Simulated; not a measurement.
# TeNa2, LDA: a self-consistent calculation at fixed positions

Program: an electronic-structure code (development build), plane waves with its own PAW datasets. The cell matches entry 1538741 of the Crystallography Open Database, at 1.030 times its volume per atom.

## Input

Lengths are in Å, energies in eV and positions fractional. Keys for the starting density, mixing and convergence are left out.

```yaml
crystal:
  lattice:
    - [0.0, 3.70123793, 3.70123793]
    - [3.70123793, 0.0, 3.70123793]
    - [3.70123793, 3.70123793, 0.0]
  atoms:
    - { symbol: Te, position: [0.0, 0.0, 0.0] }
    - { symbol: Na, position: [0.25, 0.25, 0.25] }
    - { symbol: Na, position: [0.75, 0.75, 0.75] }
kpoints:
  mp_grid: { grid: [4, 4, 4], shift: [0.0, 0.0, 0.0] }
magnetization:
  spin_polarized: false
scf:
  occupations: { method: fermi_dirac }
  lower_state_search: "off"
hamiltonian:
  pseudopotentials: { kind: paw }
  xc: lda
basis:
  ecutwfc: 420
```

## Result

- Free energy: -9763.1053 eV per cell, -3254.3684 eV per atom (its zero depends on the PAW datasets)
- Energy extrapolated to zero smearing: -9763.1053 eV per cell
- Valence electrons: 34
- k-points at the start of the run: 8
- Spin: not polarised

Electrons near each atom are the smooth valence density's integral over a sphere (radii in Å: Te 1.40, Na 1.40). The spheres may overlap, only waves up to 11 Å⁻¹ are summed, and the values aren't ionic charges.

| Atom | Electrons |
|---|---|
| Te 1 | 14.17 |
| Na 2 | 8.23 |
| Na 3 | 8.23 |

Long-wave Fourier components of the smooth valence density, as its integral over the cell times exp(-iG·r), in electrons:

| h k l | d, Å | Re | Im |
|---|---|---|---|
| 0 0 1 | 4.274 | 12.2 | 0.00 |
| 0 1 0 | 4.274 | 12.2 | 0.00 |
| 1 0 0 | 4.274 | 12.2 | 0.00 |
| 1 1 1 | 4.274 | 12.2 | 0.00 |
| 0 1 1 | 3.701 | -3.19 | 0.00 |
| 1 0 1 | 3.701 | -3.19 | 0.00 |
| 1 1 0 | 3.701 | -3.19 | 0.00 |
| 0 1 -1 | 2.617 | 20.7 | 0.00 |
| 1 0 -1 | 2.617 | 20.7 | 0.00 |
| 1 1 2 | 2.617 | 20.7 | 0.00 |
| 1 2 1 | 2.617 | 20.7 | 0.00 |
| 1 -1 0 | 2.617 | 20.7 | 0.00 |
| 2 1 1 | 2.617 | 20.7 | 0.00 |
| 0 1 2 | 2.232 | 6.79 | 0.00 |

This state isn't known to be the ground state.
